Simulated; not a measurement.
# Sr2OBr, PBE: a self-consistent calculation at fixed positions

Program: an electronic-structure code (development build), plane waves with its own PAW datasets. The cell is a known structure type with other elements put in, at an estimated volume. It was generated, and needn't be a real material.

## Input

Lengths are in Å, energies in eV and positions fractional. Keys for the starting density, mixing and convergence are left out.

```yaml
crystal:
  lattice:
    - [3.933135, 0.0, 0.0]
    - [-1.966568, 3.406197, 0.0]
    - [0.0, -2.270795, 7.280691]
  atoms:
    - { symbol: Sr, position: [0.2277, 0.4554, 0.6831] }
    - { symbol: Sr, position: [0.7723, 0.5446, 0.3169] }
    - { symbol: O, position: [0.5, 0.0, 0.5] }
    - { symbol: Br, position: [0.0, 0.0, 0.0] }
kpoints:
  mp_grid: { grid: [5, 6, 3], shift: [0.5, 0.0, 0.5] }
magnetization:
  spin_polarized: false
scf:
  occupations: { method: fermi_dirac, width: 0.1315 }
  lower_state_search: "off"
hamiltonian:
  pseudopotentials: { kind: paw }
  xc: pbe
basis:
  ecutwfc: 420
```

## Result

- Free energy: -10444.4328 eV per cell, -2611.1082 eV per atom (its zero depends on the PAW datasets)
- Energy extrapolated to zero smearing: -10444.3746 eV per cell
- Valence electrons: 33
- k-points at the start of the run: 46
- Spin: not polarised

Electrons near each atom are the smooth valence density's integral over a sphere (radii in Å: Sr 1.40, O 0.95, Br 1.40). The spheres may overlap, only waves up to 11 Å⁻¹ are summed, and the values aren't ionic charges.

| Atom | Electrons |
|---|---|
| Sr 1 | 8.11 |
| Sr 2 | 8.11 |
| O 3 | 5.56 |
| Br 4 | 6.13 |

Long-wave Fourier components of the smooth valence density, as its integral over the cell times exp(-iG·r), in electrons:

| h k l | d, Å | Re | Im |
|---|---|---|---|
| 0 0 1 | 7.281 | -6.73 | 0.00 |
| 0 0 2 | 3.640 | 1.39 | 0.00 |
| 0 1 -1 | 3.365 | 0.08 | 0.00 |
| 1 0 0 | 3.365 | 0.08 | 0.00 |
| 1 -1 0 | 3.365 | 0.08 | 0.00 |
| 0 1 0 | 3.252 | -1.66 | 0.00 |
| 1 0 -1 | 3.252 | -1.66 | 0.00 |
| 1 -1 1 | 3.252 | -1.66 | 0.00 |
| 0 1 -2 | 2.890 | 14.6 | 0.00 |
| 1 -1 -1 | 2.890 | 14.6 | 0.00 |
| 1 0 1 | 2.890 | 14.6 | 0.00 |
| 0 1 1 | 2.686 | 3.23 | 0.00 |
| 1 0 -2 | 2.686 | 3.23 | 0.00 |
| 1 -1 2 | 2.686 | 3.23 | 0.00 |

This state isn't known to be the ground state.
